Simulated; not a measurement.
# NaBa2ReO6, r2SCAN: a self-consistent calculation at fixed positions

Program: an electronic-structure code (development build), plane waves with its own PAW datasets. The cell is strained, with displaced atoms. It was generated, and needn't be a real material.

## Input

Lengths are in Å, energies in eV and positions fractional. Keys for the starting density, mixing and convergence are left out.

```yaml
crystal:
  lattice:
    - [-0.039472, 4.023678, 4.025808]
    - [4.087867, 0.050402, 3.935933]
    - [4.21606, 4.061997, -0.077791]
  atoms:
    - { symbol: Na, position: [0.488253, 0.51, 0.508088] }
    - { symbol: Ba, position: [0.265179, 0.236395, 0.237947] }
    - { symbol: Ba, position: [0.765996, 0.733647, 0.77145] }
    - { symbol: Re, position: [0.986221, 0.999997, 0.022024] }
    - { symbol: O, position: [0.771943, 0.218658, 0.239139] }
    - { symbol: O, position: [0.214531, 0.789025, 0.215728] }
    - { symbol: O, position: [0.221574, 0.801488, 0.767604] }
    - { symbol: O, position: [0.746512, 0.235372, 0.778727] }
    - { symbol: O, position: [0.236074, 0.224299, 0.751825] }
    - { symbol: O, position: [0.786654, 0.770778, 0.218128] }
kpoints:
  mp_grid: { grid: [4, 4, 4], shift: [0.0, 0.5, 0.0] }
magnetization:
  spin_polarized: false
scf:
  occupations: { method: fermi_dirac, width: 0.0167 }
  lower_state_search: "off"
hamiltonian:
  pseudopotentials: { kind: paw }
  xc: r2scan
basis:
  ecutwfc: 500
```

## Result

- Free energy: -27718.1900 eV per cell, -2771.8190 eV per atom (its zero depends on the PAW datasets)
- Energy extrapolated to zero smearing: -27718.1900 eV per cell
- Valence electrons: 80
- k-points at the start of the run: 32
- Spin: not polarised

Electrons near each atom are the smooth valence density's integral over a sphere (radii in Å: Na 1.40, Ba 1.40, Re 1.40, O 0.95). The spheres may overlap, only waves up to 11 Å⁻¹ are summed, and the values aren't ionic charges.

| Atom | Electrons |
|---|---|
| Na 1 | 8.76 |
| Ba 2 | 7.38 |
| Ba 3 | 7.38 |
| Re 4 | 15.88 |
| O 5 | 5.82 |
| O 6 | 5.94 |
| O 7 | 5.78 |
| O 8 | 5.76 |
| O 9 | 5.76 |
| O 10 | 5.91 |

Long-wave Fourier components of the smooth valence density, as the integral over the cell of the density times exp(-iG·r), in electrons:

| h k l | d, Å | Re | Im |
|---|---|---|---|
| 0 0 1 | 4.788 | 8.89 | -0.78 |
| 1 0 0 | 4.731 | 7.87 | 0.39 |
| 1 1 1 | 4.671 | 7.70 | -0.11 |
| 0 1 0 | 4.595 | 9.29 | 0.03 |
| 0 1 1 | 4.168 | 18.0 | -1.60 |
| 1 1 0 | 4.017 | 17.9 | 1.59 |
| 1 0 1 | 4.017 | 18.2 | -0.17 |
| 1 0 -1 | 2.954 | 12.4 | 4.15 |
| 1 1 2 | 2.924 | 12.3 | -1.23 |
| 1 -1 0 | 2.861 | 12.6 | -2.79 |
| 2 1 1 | 2.846 | 12.3 | -2.02 |
| 0 1 -1 | 2.835 | 12.0 | 2.81 |
| 1 2 1 | 2.835 | 12.7 | -0.24 |
| 0 1 2 | 2.540 | -1.84 | -0.50 |

This state isn't known to be the ground state.
